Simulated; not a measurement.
# Al2HgBr4, PBE: a self-consistent calculation at fixed positions

Program: an electronic-structure code (development build), plane waves with its own PAW datasets. The cell is a known structure type with other elements put in, at an estimated volume. It was generated, and needn't be a real material.

## Input

Lengths are in Å, energies in eV and positions fractional. Keys for the starting density, mixing and convergence are left out.

```yaml
crystal:
  lattice:
    - [0.0, 5.955015, 0.0]
    - [5.955015, 0.0, 0.0]
    - [2.977507, 2.977507, -5.602388]
  atoms:
    - { symbol: Al, position: [0.75, 0.25, 0.5] }
    - { symbol: Hg, position: [0.0, 0.0, 0.0] }
    - { symbol: Br, position: [0.403, 0.413, 0.724] }
    - { symbol: Br, position: [0.587, 0.127, 0.276] }
    - { symbol: Br, position: [0.873, 0.863, 0.724] }
    - { symbol: Br, position: [0.137, 0.597, 0.276] }
    - { symbol: Al, position: [0.5, 0.5, 0.0] }
kpoints:
  mp_grid: { grid: [4, 4, 3], shift: [0.5, 0.5, 0.5] }
magnetization:
  spin_polarized: false
scf:
  occupations: { method: fermi_dirac, width: 0.0428 }
  lower_state_search: "off"
hamiltonian:
  pseudopotentials: { kind: paw }
  xc: pbe
basis:
  ecutwfc: 420
```

## Result

- Free energy: -26021.1442 eV per cell, -3717.3063 eV per atom (its zero depends on the PAW datasets)
- Energy extrapolated to zero smearing: -26021.1290 eV per cell
- Valence electrons: 54
- k-points at the start of the run: 24
- Spin: not polarised

Electrons near each atom are the smooth valence density's integral over a sphere (radii in Å: Al 1.40, Hg 1.40, Br 1.40). The spheres may overlap, only waves up to 11 Å⁻¹ are summed, and the values aren't ionic charges.

| Atom | Electrons |
|---|---|
| Al 1 | 2.06 |
| Hg 2 | 18.72 |
| Br 3 | 6.16 |
| Br 4 | 6.16 |
| Br 5 | 6.16 |
| Br 6 | 6.16 |
| Al 7 | 2.05 |

Long-wave Fourier components of the smooth valence density, as its integral over the cell times exp(-iG·r), in electrons:

| h k l | d, Å | Re | Im |
|---|---|---|---|
| 0 0 1 | 5.602 | 13.7 | 0.00 |
| 0 1 0 | 5.258 | 13.7 | -1.13 |
| 0 1 1 | 5.258 | 13.7 | 1.13 |
| 1 0 0 | 5.258 | 13.7 | 1.13 |
| 1 0 1 | 5.258 | 13.7 | -1.13 |
| 1 -1 0 | 4.211 | 15.9 | 0.00 |
| 1 1 1 | 4.211 | 15.9 | 0.00 |
| 1 1 2 | 3.366 | 15.0 | -13.3 |
| 1 -1 1 | 3.366 | 15.0 | 13.3 |
| 1 -1 -1 | 3.366 | 15.0 | -13.4 |
| 1 1 0 | 3.366 | 15.0 | 13.3 |
| 0 1 2 | 3.164 | 14.0 | -0.74 |
| 1 0 2 | 3.164 | 14.0 | 0.74 |
| 0 1 -1 | 3.164 | 14.0 | 0.74 |

This state isn't known to be the ground state.
